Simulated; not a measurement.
# In4Zn4Ca2, a composed functional: a self-consistent calculation at fixed positions

Program: an electronic-structure code (development build), plane waves with its own PAW datasets. The cell is a known structure type with other elements put in, at an estimated volume. It was generated, and needn't be a real material.

## Input

Lengths are in Å, energies in eV and positions fractional. Keys for the starting density, mixing and convergence are left out.

```yaml
crystal:
  lattice:
    - [4.557313, 0.0, 0.0]
    - [0.0, 4.557313, 0.0]
    - [0.0, 0.0, 11.009458]
  atoms:
    - { symbol: In, position: [0.0, 0.5, 0.866] }
    - { symbol: In, position: [0.5, 0.0, 0.134] }
    - { symbol: Zn, position: [0.0, 0.5, 0.614] }
    - { symbol: Zn, position: [0.5, 0.0, 0.386] }
    - { symbol: Ca, position: [0.0, 0.5, 0.248] }
    - { symbol: Ca, position: [0.5, 0.0, 0.752] }
    - { symbol: In, position: [0.0, 0.0, 0.5] }
    - { symbol: In, position: [0.5, 0.5, 0.5] }
    - { symbol: Zn, position: [0.0, 0.0, 0.0] }
    - { symbol: Zn, position: [0.5, 0.5, 0.0] }
kpoints:
  mp_grid: { grid: [4, 4, 2], shift: [0.5, 0.5, 0.0] }
magnetization:
  spin_polarized: false
scf:
  occupations: { method: gaussian, width: 0.0805 }
  lower_state_search: "off"
hamiltonian:
  pseudopotentials: { kind: paw }
  xc: { exchange: { rpbe: 0.8, pbe: 0.2 }, correlation: pbe }
basis:
  ecutwfc: 420
```

## Result

- Free energy: -39353.8583 eV per cell, -3935.3858 eV per atom (its zero depends on the PAW datasets)
- Energy extrapolated to zero smearing: -39353.8477 eV per cell
- Valence electrons: 120
- k-points at the start of the run: 6
- Spin: not polarised

Electrons near each atom are the smooth valence density's integral over a sphere (radii in Å: In 1.40, Zn 1.40, Ca 1.40). The spheres may overlap, only waves up to 11 Å⁻¹ are summed, and the values aren't ionic charges.

| Atom | Electrons |
|---|---|
| In 1 | 11.57 |
| In 2 | 11.57 |
| Zn 3 | 11.43 |
| Zn 4 | 11.43 |
| Ca 5 | 8.31 |
| Ca 6 | 8.31 |
| In 7 | 11.68 |
| In 8 | 11.68 |
| Zn 9 | 11.21 |
| Zn 10 | 11.21 |

Long-wave Fourier components of the smooth valence density, as its integral over the cell times exp(-iG·r), in electrons:

| h k l | d, Å | Re | Im |
|---|---|---|---|
| 0 0 1 | 11.009 | -2.31 | 0.00 |
| 0 0 2 | 5.505 | 27.3 | 0.00 |
| 0 1 1 | 4.211 | 0.00 | -13.3 |
| 0 1 -1 | 4.211 | 0.00 | 13.3 |
| 1 0 1 | 4.211 | 0.00 | 13.3 |
| 1 0 -1 | 4.211 | 0.00 | -13.3 |
| 0 0 3 | 3.670 | -3.77 | 0.00 |
| 0 1 2 | 3.510 | 0.00 | 1.42 |
| 0 1 -2 | 3.510 | 0.00 | -1.42 |
| 1 0 2 | 3.510 | 0.00 | -1.42 |
| 1 0 -2 | 3.510 | 0.00 | 1.42 |
| 1 1 0 | 3.223 | -11.6 | 0.00 |
| 1 -1 0 | 3.223 | -11.6 | 0.00 |
| 1 1 1 | 3.093 | 4.08 | 0.00 |

This state isn't known to be the ground state.
